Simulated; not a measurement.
# Mn7S7, BLYP: a self-consistent calculation at fixed positions

Program: an electronic-structure code (development build), plane waves with its own PAW datasets. The cell is a slab in vacuum. It was generated, and needn't be a real material.

## Input

Lengths are in Å, energies in eV and positions fractional. Keys for the starting density, mixing and convergence are left out.

```yaml
crystal:
  lattice:
    - [3.796242, 0.0, 0.0]
    - [-1.902786, 3.238766, 0.0]
    - [0.0, 0.0, 36.409833]
  atoms:
    - { symbol: Mn, position: [0.256496, 0.673471, 0.066571] }
    - { symbol: Mn, position: [0.631175, 0.456642, 0.148851] }
    - { symbol: Mn, position: [0.783522, 0.979623, 0.232114] }
    - { symbol: Mn, position: [0.196274, 0.623824, 0.310702] }
    - { symbol: Mn, position: [0.536332, 0.266356, 0.394738] }
    - { symbol: Mn, position: [0.891027, 0.884069, 0.48296] }
    - { symbol: Mn, position: [0.172912, 0.596274, 0.564145] }
    - { symbol: S, position: [0.52958, 0.426714, 0.023794] }
    - { symbol: S, position: [0.931563, 0.016723, 0.100452] }
    - { symbol: S, position: [0.160465, 0.690679, 0.185759] }
    - { symbol: S, position: [0.45732, 0.20733, 0.271349] }
    - { symbol: S, position: [0.905863, 0.987314, 0.353718] }
    - { symbol: S, position: [0.247532, 0.593803, 0.435918] }
    - { symbol: S, position: [0.586911, 0.237389, 0.527889] }
kpoints:
  mp_grid: { grid: [6, 6, 1], shift: [0.0, 0.0, 0.0] }
magnetization:
  spin_polarized: false
scf:
  occupations: { method: cold, width: 0.05 }
  lower_state_search: "off"
hamiltonian:
  pseudopotentials: { kind: paw }
  xc: blyp
basis:
  ecutwfc: 420
```

## Result

- Free energy: -33679.5093 eV per cell, -2405.6792 eV per atom (its zero depends on the PAW datasets)
- Energy extrapolated to zero smearing: -33679.5070 eV per cell
- Valence electrons: 147
- k-points at the start of the run: 20
- Spin: not polarised

Electrons near each atom are the smooth valence density's integral over a sphere (radii in Å: Mn 1.40, S 1.32). The spheres may overlap, only waves up to 11 Å⁻¹ are summed, and the values aren't ionic charges.

| Atom | Electrons |
|---|---|
| Mn 1 | 14.21 |
| Mn 2 | 14.19 |
| Mn 3 | 14.08 |
| Mn 4 | 14.09 |
| Mn 5 | 14.04 |
| Mn 6 | 13.90 |
| Mn 7 | 14.03 |
| S 8 | 5.05 |
| S 9 | 5.30 |
| S 10 | 5.34 |
| S 11 | 5.36 |
| S 12 | 5.27 |
| S 13 | 5.22 |
| S 14 | 5.29 |

Long-wave Fourier components of the smooth valence density, as its integral over the cell times exp(-iG·r), in electrons:

| h k l | d, Å | Re | Im |
|---|---|---|---|
| 0 0 1 | 36.410 | -24.5 | -73.6 |
| 0 0 2 | 18.205 | 14.5 | -13.5 |
| 0 0 3 | 12.137 | -15.3 | -8.41 |
| 0 0 4 | 9.102 | 3.95 | -20.1 |
| 0 0 5 | 7.282 | -5.80 | 1.61 |
| 0 0 6 | 6.068 | -8.66 | -13.6 |
| 0 0 7 | 5.201 | 1.98 | 0.66 |
| 0 0 8 | 4.551 | -10.6 | -5.34 |
| 0 0 9 | 4.045 | -6.54 | -6.92 |
| 0 0 10 | 3.641 | -5.42 | 11.6 |
| 0 0 11 | 3.310 | -22.9 | -10.0 |
| 1 -1 0 | 3.277 | -9.61 | 2.24 |
| 1 0 0 | 3.273 | -0.51 | -4.06 |
| 1 -1 1 | 3.264 | 2.65 | 2.21 |

This state isn't known to be the ground state.
